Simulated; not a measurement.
# ScRh3BSe4Pt2, a composed functional: a self-consistent calculation at fixed positions

Program: an electronic-structure code (development build), plane waves with its own PAW datasets. The cell is a stack of two films. It was generated, and needn't be a real material.

## Input

Lengths are in Å, energies in eV and positions fractional. Keys for the starting density, mixing and convergence are left out.

```yaml
crystal:
  lattice:
    - [4.618919, -0.000986, -0.081613]
    - [-0.000845, 3.99165, 0.032212]
    - [-0.208963, 0.096248, 11.604909]
  atoms:
    - { symbol: Sc, position: [0.825395, 0.20257, 0.244072] }
    - { symbol: Rh, position: [0.80078, 0.728455, 0.079571] }
    - { symbol: Rh, position: [0.314267, 0.210051, 0.07449] }
    - { symbol: Rh, position: [0.299669, 0.745701, 0.239035] }
    - { symbol: B, position: [0.297171, 0.732629, 0.077574] }
    - { symbol: Se, position: [0.223688, 0.115036, 0.419628] }
    - { symbol: Se, position: [0.185808, 0.58736, 0.714803] }
    - { symbol: Se, position: [0.700794, 0.107321, 0.613738] }
    - { symbol: Se, position: [0.71127, 0.578304, 0.905006] }
    - { symbol: Pt, position: [0.926678, 0.561918, 0.518168] }
    - { symbol: Pt, position: [0.972129, 0.090401, 0.818666] }
kpoints:
  mp_grid: { grid: [4, 5, 2], shift: [0.5, 0.5, 0.5] }
magnetization:
  spin_polarized: false
scf:
  occupations: { method: fermi_dirac }
  lower_state_search: "off"
hamiltonian:
  pseudopotentials: { kind: paw }
  xc: { exchange: { rpbe: 0.76, b88: 0.24 }, correlation: pbesol }
basis:
  ecutwfc: 420
```

## Result

- Free energy: -68614.4202 eV per cell, -6237.6746 eV per atom (its zero depends on the PAW datasets)
- Energy extrapolated to zero smearing: -68614.3135 eV per cell
- Valence electrons: 165
- k-points at the start of the run: 20
- Spin: not polarised

Electrons near each atom are the smooth valence density's integral over a sphere (radii in Å: Sc 1.40, Rh 1.40, B 1.15, Se 1.40, Pt 1.40). The spheres may overlap, only waves up to 11 Å⁻¹ are summed, and the values aren't ionic charges.

| Atom | Electrons |
|---|---|
| Sc 1 | 9.46 |
| Rh 2 | 16.53 |
| Rh 3 | 16.47 |
| Rh 4 | 16.46 |
| B 5 | 3.45 |
| Se 6 | 14.99 |
| Se 7 | 14.98 |
| Se 8 | 14.98 |
| Se 9 | 15.30 |
| Pt 10 | 16.97 |
| Pt 11 | 16.97 |

Long-wave Fourier components of the smooth valence density, as its integral over the cell times exp(-iG·r), in electrons:

| h k l | d, Å | Re | Im |
|---|---|---|---|
| 0 0 1 | 11.598 | 7.29 | 0.76 |
| 0 0 2 | 5.799 | 1.36 | -15.9 |
| 1 0 0 | 4.617 | 24.9 | 1.60 |
| 1 0 -1 | 4.343 | 7.76 | -6.83 |
| 1 0 1 | 4.238 | -29.3 | 21.9 |
| 0 1 0 | 3.991 | -0.41 | 1.94 |
| 0 0 3 | 3.866 | -14.5 | -6.00 |
| 0 1 1 | 3.793 | -0.20 | 2.44 |
| 0 1 -1 | 3.755 | -8.38 | 19.0 |
| 1 0 -2 | 3.676 | -6.19 | 8.74 |
| 1 0 2 | 3.551 | 1.16 | 26.0 |
| 0 1 2 | 3.313 | -1.35 | -2.26 |
| 0 1 -2 | 3.263 | -12.6 | -6.82 |
| 1 1 0 | 3.019 | -7.16 | -4.75 |

This state isn't known to be the ground state.
